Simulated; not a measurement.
# Cu4Ga4S8, PBE: a self-consistent calculation at fixed positions

Program: an electronic-structure code (development build), plane waves with its own PAW datasets. The cell matches entry 9009886 of the Crystallography Open Database, at 0.974 times its volume per atom.

## Input

Lengths are in Å, energies in eV and positions fractional. Keys for the starting density, mixing and convergence are left out.

```yaml
crystal:
  lattice:
    - [-2.64986876, 2.64986876, 5.19046029]
    - [2.64986876, -2.64986876, 5.19046029]
    - [5.29973752, 5.29973752, -10.38092057]
  atoms:
    - { symbol: Cu, position: [0.0, 0.0, 0.0], spin: 1.0 }
    - { symbol: Cu, position: [0.0, 0.0, 0.5], spin: 1.0 }
    - { symbol: Cu, position: [0.75, 0.25, 0.25], spin: 1.0 }
    - { symbol: Cu, position: [0.75, 0.25, 0.75], spin: 1.0 }
    - { symbol: Ga, position: [0.5, 0.5, 0.0] }
    - { symbol: Ga, position: [0.5, 0.5, 0.5] }
    - { symbol: Ga, position: [0.25, 0.75, 0.25] }
    - { symbol: Ga, position: [0.25, 0.75, 0.75] }
    - { symbol: S, position: [0.375, 0.37885, 0.251925] }
    - { symbol: S, position: [0.375, 0.37885, 0.751925] }
    - { symbol: S, position: [0.62115, 0.125, 0.498075] }
    - { symbol: S, position: [0.62115, 0.125, 0.998075] }
    - { symbol: S, position: [0.875, 0.87115, 0.248075] }
    - { symbol: S, position: [0.875, 0.87115, 0.748075] }
    - { symbol: S, position: [0.12885, 0.625, 0.001925] }
    - { symbol: S, position: [0.12885, 0.625, 0.501925] }
kpoints:
  mp_grid: { grid: [4, 4, 3], shift: [0.0, 0.0, 0.5] }
magnetization:
  spin_polarized: true
scf:
  occupations: { method: gaussian, width: 0.1536 }
hamiltonian:
  pseudopotentials: { kind: paw }
  xc: pbe
basis:
  ecutwfc: 420
```

## Result

- Free energy: -48858.3598 eV per cell, -3053.6475 eV per atom (its zero depends on the PAW datasets)
- Energy extrapolated to zero smearing: -48858.3598 eV per cell
- Valence electrons: 176
- k-points at the start of the run: 17
- Spin: collinear, with every site's spin moment under 0.01 μB

Electrons near each atom are the smooth valence density's integral over a sphere (radii in Å: Cu 1.40, Ga 1.40, S 1.32). The spheres may overlap, only waves up to 11 Å⁻¹ are summed, and the values aren't ionic charges.

| Atom | Electrons |
|---|---|
| Cu 1 | 18.86 |
| Cu 2 | 18.86 |
| Cu 3 | 18.86 |
| Cu 4 | 18.86 |
| Ga 5 | 12.47 |
| Ga 6 | 12.47 |
| Ga 7 | 12.47 |
| Ga 8 | 12.47 |
| S 9 | 5.53 |
| S 10 | 5.53 |
| S 11 | 5.53 |
| S 12 | 5.53 |
| S 13 | 5.53 |
| S 14 | 5.53 |
| S 15 | 5.53 |
| S 16 | 5.53 |

Long-wave Fourier components of the smooth valence density, as its integral over the cell times exp(-iG·r), in electrons:

| h k l | d, Å | Re | Im |
|---|---|---|---|
| 0 1 -2 | 4.720 | 11.7 | 11.7 |
| 1 0 -2 | 4.720 | 11.7 | -11.7 |
| 0 1 0 | 4.720 | 11.7 | -11.7 |
| 1 0 0 | 4.720 | 11.7 | 11.7 |
| 1 1 -4 | 3.038 | 94.9 | 21.5 |
| 0 2 -2 | 3.038 | 94.9 | -21.5 |
| 1 1 0 | 3.038 | 94.9 | 21.5 |
| 2 0 -2 | 3.038 | 94.9 | -21.5 |
| 1 2 -4 | 2.897 | 11.3 | -11.3 |
| 1 2 -2 | 2.897 | 11.3 | 11.3 |
| 2 1 -4 | 2.897 | 11.3 | 11.3 |
| 2 1 -2 | 2.897 | 11.3 | -11.3 |
| 1 -1 2 | 2.650 | 72.1 | 0.00 |
| 1 -1 -2 | 2.650 | 72.1 | 0.00 |

This state isn't known to be the ground state.
